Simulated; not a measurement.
# Yb2F4, PBE +U: a self-consistent calculation at fixed positions

Program: an electronic-structure code (development build), plane waves with its own PAW datasets. The cell is a known structure type with other elements put in, at an estimated volume. It was generated, and needn't be a real material.

## Input

Lengths are in Å, energies in eV and positions fractional. Keys for the starting density, mixing and convergence are left out.

```yaml
crystal:
  lattice:
    - [1.88365862, 3.26259223, 0.0]
    - [-1.88365862, 3.26259223, 0.0]
    - [0.0, 0.0, 7.51641766]
  atoms:
    - { symbol: Yb, position: [0.0, 0.0, 0.0] }
    - { symbol: Yb, position: [0.0, 0.0, 0.5] }
    - { symbol: F, position: [0.3333, 0.3334, 0.25] }
    - { symbol: F, position: [0.3333, 0.3334, 0.75] }
    - { symbol: F, position: [0.6666, 0.6667, 0.25] }
    - { symbol: F, position: [0.6666, 0.6667, 0.75] }
kpoints:
  mp_grid: { grid: [6, 6, 3], shift: [0.0, 0.0, 0.0] }
magnetization:
  spin_polarized: true
scf:
  occupations: { method: fermi_dirac }
hamiltonian:
  pseudopotentials: { kind: paw }
  xc: pbe
  hubbard:
    projectors: all-electron-ortho-atomic
    sites: [{ species: Yb, l: f, u_eff: 4.41 }]
basis:
  ecutwfc: 420
```

## Result

- Free energy: -30826.7824 eV per cell, -5137.7971 eV per atom (its zero depends on the PAW datasets)
- Energy extrapolated to zero smearing: -30826.7738 eV per cell
- Valence electrons: 76
- k-points at the start of the run: 26
- Spin: collinear, with every site's spin moment under 0.01 μB

Electrons near each atom are the smooth valence density's integral over a sphere (radii in Å: Yb 1.40, F 0.96). The spheres may overlap, only waves up to 11 Å⁻¹ are summed, and the values aren't ionic charges.

| Atom | Electrons |
|---|---|
| Yb 1 | 21.89 |
| Yb 2 | 21.89 |
| F 3 | 6.67 |
| F 4 | 6.67 |
| F 5 | 6.67 |
| F 6 | 6.67 |

Long-wave Fourier components of the smooth valence density, as its integral over the cell times exp(-iG·r), in electrons:

| h k l | d, Å | Re | Im |
|---|---|---|---|
| 0 0 2 | 3.758 | 12.2 | 0.00 |
| 0 1 0 | 3.263 | 23.1 | 0.00 |
| 1 0 0 | 3.263 | 23.1 | 0.00 |
| 1 1 0 | 3.263 | 23.1 | 0.00 |
| 0 1 2 | 2.464 | 38.9 | 0.00 |
| 0 1 -2 | 2.464 | 38.9 | 0.00 |
| 1 0 2 | 2.464 | 38.9 | 0.00 |
| 1 0 -2 | 2.464 | 38.9 | 0.00 |
| 1 1 2 | 2.464 | 38.9 | 0.00 |
| 1 1 -2 | 2.464 | 38.9 | 0.00 |
| 1 -1 0 | 1.884 | 37.3 | 0.01 |
| 1 2 0 | 1.884 | 37.3 | 0.00 |
| 2 1 0 | 1.884 | 37.3 | 0.00 |
| 0 0 4 | 1.879 | 37.0 | 0.00 |

This state isn't known to be the ground state.
